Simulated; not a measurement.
# O4SnPrBi2, a composed functional: a self-consistent calculation at fixed positions

Program: an electronic-structure code (development build), plane waves with its own PAW datasets. The cell is a known structure type with other elements put in, then strained and with its atoms displaced. It was generated, and needn't be a real material.

## Input

Lengths are in Å, energies in eV and positions fractional. Keys for the starting density, mixing and convergence are left out.

```yaml
crystal:
  lattice:
    - [3.817097, 0.008429, 0.006287]
    - [0.008429, 3.80143, 0.005356]
    - [0.015237, 0.012981, 9.167587]
  atoms:
    - { symbol: O, position: [0.479042, 0.995872, 0.845368] }
    - { symbol: O, position: [0.004009, 0.531031, 0.857483] }
    - { symbol: O, position: [0.493901, 0.052249, 0.144723] }
    - { symbol: O, position: [0.964972, 0.5371, 0.151836] }
    - { symbol: Sn, position: [0.991453, 0.010807, 0.504591] }
    - { symbol: Pr, position: [0.015048, 0.948829, 0.994977] }
    - { symbol: Bi, position: [0.493921, 0.50038, 0.731395] }
    - { symbol: Bi, position: [0.50615, 0.514758, 0.256813] }
kpoints:
  mp_grid: { grid: [5, 5, 2], shift: [0.5, 0.5, 0.5] }
magnetization:
  spin_polarized: false
scf:
  occupations: { method: fermi_dirac, width: 0.0699 }
  lower_state_search: "off"
hamiltonian:
  pseudopotentials: { kind: paw }
  xc:
    exchange: { pbe: { weight: 1.0, kappa: 0.617, mu: 0.123 } }
    correlation: lyp
basis:
  ecutwfc: 420
```

## Result

- Free energy: -39407.2636 eV per cell, -4925.9079 eV per atom (its zero depends on the PAW datasets)
- Energy extrapolated to zero smearing: -39407.1581 eV per cell
- Valence electrons: 81
- k-points at the start of the run: 25
- Spin: not polarised

Electrons near each atom are the smooth valence density's integral over a sphere (radii in Å: O 0.95, Sn 1.40, Pr 1.40, Bi 1.40). The spheres may overlap, only waves up to 11 Å⁻¹ are summed, and the values aren't ionic charges.

| Atom | Electrons |
|---|---|
| O 1 | 5.76 |
| O 2 | 5.79 |
| O 3 | 5.76 |
| O 4 | 5.81 |
| Sn 5 | 12.18 |
| Pr 6 | 10.83 |
| Bi 7 | 12.89 |
| Bi 8 | 13.08 |

Long-wave Fourier components of the smooth valence density, as its integral over the cell times exp(-iG·r), in electrons:

| h k l | d, Å | Re | Im |
|---|---|---|---|
| 0 0 1 | 9.168 | 10.3 | 0.67 |
| 0 0 2 | 4.584 | -8.25 | -1.70 |
| 1 0 0 | 3.817 | -2.23 | -0.07 |
| 0 1 0 | 3.801 | -2.47 | 3.26 |
| 1 0 1 | 3.528 | 1.29 | -0.73 |
| 1 0 -1 | 3.520 | -2.78 | -1.36 |
| 0 1 1 | 3.515 | -1.66 | 4.11 |
| 0 1 -1 | 3.508 | -0.89 | 2.07 |
| 0 0 3 | 3.056 | -15.6 | 1.63 |
| 1 0 2 | 2.938 | 30.1 | 1.32 |
| 0 1 2 | 2.930 | 26.3 | 1.06 |
| 1 0 -2 | 2.929 | 27.3 | -1.51 |
| 0 1 -2 | 2.922 | 29.3 | -0.68 |
| 1 1 0 | 2.700 | 9.40 | 1.83 |

This state isn't known to be the ground state.
